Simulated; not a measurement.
# Sr2RuO4CdN2Br2, a composed functional: a self-consistent calculation at fixed positions

Program: an electronic-structure code (development build), plane waves with its own PAW datasets. The cell is a stack of two films. It was generated, and needn't be a real material.

## Input

Lengths are in Å, energies in eV and positions fractional. Keys for the starting density, mixing and convergence are left out.

```yaml
crystal:
  lattice:
    - [4.13881, 0.006524, 0.00235]
    - [1.010144, 6.483689, 0.016334]
    - [0.006023, 0.025425, 10.555263]
  atoms:
    - { symbol: Sr, position: [0.769143, 0.006684, 0.271909] }
    - { symbol: Sr, position: [0.523254, 0.526138, 0.161138] }
    - { symbol: Ru, position: [0.185885, 0.178178, 0.031666] }
    - { symbol: O, position: [0.708864, 0.201269, 0.043248] }
    - { symbol: O, position: [0.195317, 0.27563, 0.209986] }
    - { symbol: O, position: [0.970185, 0.654946, 0.342794] }
    - { symbol: O, position: [0.38304, 0.874806, 0.090628] }
    - { symbol: Cd, position: [0.835902, 0.644241, 0.67088] }
    - { symbol: "N", position: [0.866979, 0.919202, 0.521996] }
    - { symbol: "N", position: [0.836707, 0.384542, 0.812372] }
    - { symbol: Br, position: [0.357579, 0.878443, 0.805402] }
    - { symbol: Br, position: [0.383393, 0.42797, 0.521824] }
kpoints:
  mp_grid: { grid: [5, 3, 2], shift: [0.5, 0.0, 0.5] }
magnetization:
  spin_polarized: true
scf:
  occupations: { method: fermi_dirac }
hamiltonian:
  pseudopotentials: { kind: paw }
  xc: { exchange: { pbe: 0.8, slater: 0.2 }, correlation: vwn5 }
basis:
  ecutwfc: 420
```

## Result

- Free energy: -29931.2527 eV per cell, -2494.2711 eV per atom (its zero depends on the PAW datasets)
- Energy extrapolated to zero smearing: -29931.1337 eV per cell
- Valence electrons: 104
- k-points at the start of the run: 15
- Spin: collinear
- Total spin moment of the cell: about 0.6 μB

Electrons near each atom are the smooth valence density's integral over a sphere (radii in Å: Sr 1.40, Ru 1.40, O 0.95, Cd 1.40, N 1.02, Br 1.40). The spheres may overlap, only waves up to 11 Å⁻¹ are summed, and the values aren't ionic charges. The spin moments are the program's own, from other spheres that don't overlap.

| Atom | Electrons | Spin moment, μB |
|---|---|---|
| Sr 1 | 8.01 | -0.01 |
| Sr 2 | 8.09 | 0.00 |
| Ru 3 | 14.96 | 0.87 |
| O 4 | 5.61 | 0.22 |
| O 5 | 5.60 | 0.11 |
| O 6 | 5.37 | -0.72 |
| O 7 | 5.52 | 0.07 |
| Cd 8 | 18.57 | 0.01 |
| N 9 | 4.23 | -1.90 |
| N 10 | 4.22 | 1.77 |
| Br 11 | 6.00 | 0.00 |
| Br 12 | 5.93 | -0.22 |

Long-wave Fourier components of the smooth valence density, as its integral over the cell times exp(-iG·r), in electrons:

| h k l | d, Å | Re | Im |
|---|---|---|---|
| 0 0 1 | 10.555 | 10.9 | -6.12 |
| 0 1 0 | 6.482 | -3.65 | 0.97 |
| 0 1 1 | 5.536 | -1.65 | -33.1 |
| 0 1 -1 | 5.512 | 28.7 | -12.7 |
| 0 0 2 | 5.278 | -5.38 | -25.7 |
| 0 1 2 | 4.102 | 12.2 | -10.2 |
| 1 0 0 | 4.088 | 7.71 | 7.41 |
| 0 1 -2 | 4.083 | 9.45 | -23.7 |
| 1 0 1 | 3.813 | -20.7 | -10.5 |
| 1 0 -1 | 3.812 | 2.44 | -22.8 |
| 1 1 0 | 3.730 | -17.0 | -6.36 |
| 1 1 1 | 3.520 | 15.3 | -30.9 |
| 0 0 3 | 3.518 | 10.9 | -8.71 |
| 1 1 -1 | 3.513 | -4.41 | -13.0 |

This state isn't known to be the ground state.
